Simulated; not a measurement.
# B2Pd, r2SCAN: a self-consistent calculation at fixed positions

Program: an electronic-structure code (development build), plane waves with its own PAW datasets. The cell is a known structure type with other elements put in, at an estimated volume. It was generated, and needn't be a real material.

## Input

Lengths are in Å, energies in eV and positions fractional. Keys for the starting density, mixing and convergence are left out.

```yaml
crystal:
  lattice:
    - [3.03766597, 0.0, 0.0]
    - [-1.51883248, 2.63069639, 0.0]
    - [0.0, 0.0, 3.40528203]
  atoms:
    - { symbol: B, position: [0.3333, 0.6667, 0.5] }
    - { symbol: B, position: [0.6666, 0.3333, 0.5] }
    - { symbol: Pd, position: [0.0, 0.0, 0.0] }
kpoints:
  mp_grid: { grid: [7, 7, 5], shift: [0.0, 0.0, 0.0] }
magnetization:
  spin_polarized: false
scf:
  occupations: { method: fermi_dirac, width: 0.0182 }
  lower_state_search: "off"
hamiltonian:
  pseudopotentials: { kind: paw }
  xc: r2scan
basis:
  ecutwfc: 500
```

## Result

- Free energy: -7297.7915 eV per cell, -2432.5972 eV per atom (its zero depends on the PAW datasets)
- Energy extrapolated to zero smearing: -7297.7904 eV per cell
- Valence electrons: 24
- k-points at the start of the run: 48
- Spin: not polarised

Electrons near each atom are the smooth valence density's integral over a sphere (radii in Å: B 1.15, Pd 1.40). The spheres may overlap, only waves up to 11 Å⁻¹ are summed, and the values aren't ionic charges.

| Atom | Electrons |
|---|---|
| B 1 | 3.26 |
| B 2 | 3.26 |
| Pd 3 | 17.53 |

Long-wave Fourier components of the smooth valence density, as its integral over the cell times exp(-iG·r), in electrons:

| h k l | d, Å | Re | Im |
|---|---|---|---|
| 0 0 1 | 3.405 | 9.38 | 0.00 |
| 0 1 0 | 2.631 | 9.28 | 0.00 |
| 1 -1 0 | 2.631 | 9.28 | 0.00 |
| 1 0 0 | 2.631 | 9.28 | 0.00 |
| 0 1 1 | 2.082 | 8.47 | 0.00 |
| 0 1 -1 | 2.082 | 8.47 | 0.00 |
| 1 -1 1 | 2.082 | 8.47 | 0.00 |
| 1 -1 -1 | 2.082 | 8.47 | 0.00 |
| 1 0 1 | 2.082 | 8.47 | 0.00 |
| 1 0 -1 | 2.082 | 8.47 | 0.00 |
| 0 0 2 | 1.703 | 6.28 | 0.00 |
| 1 1 0 | 1.519 | 4.33 | 0.00 |
| 1 -2 0 | 1.519 | 4.33 | 0.00 |
| 2 -1 0 | 1.519 | 4.33 | 0.00 |

This state isn't known to be the ground state.
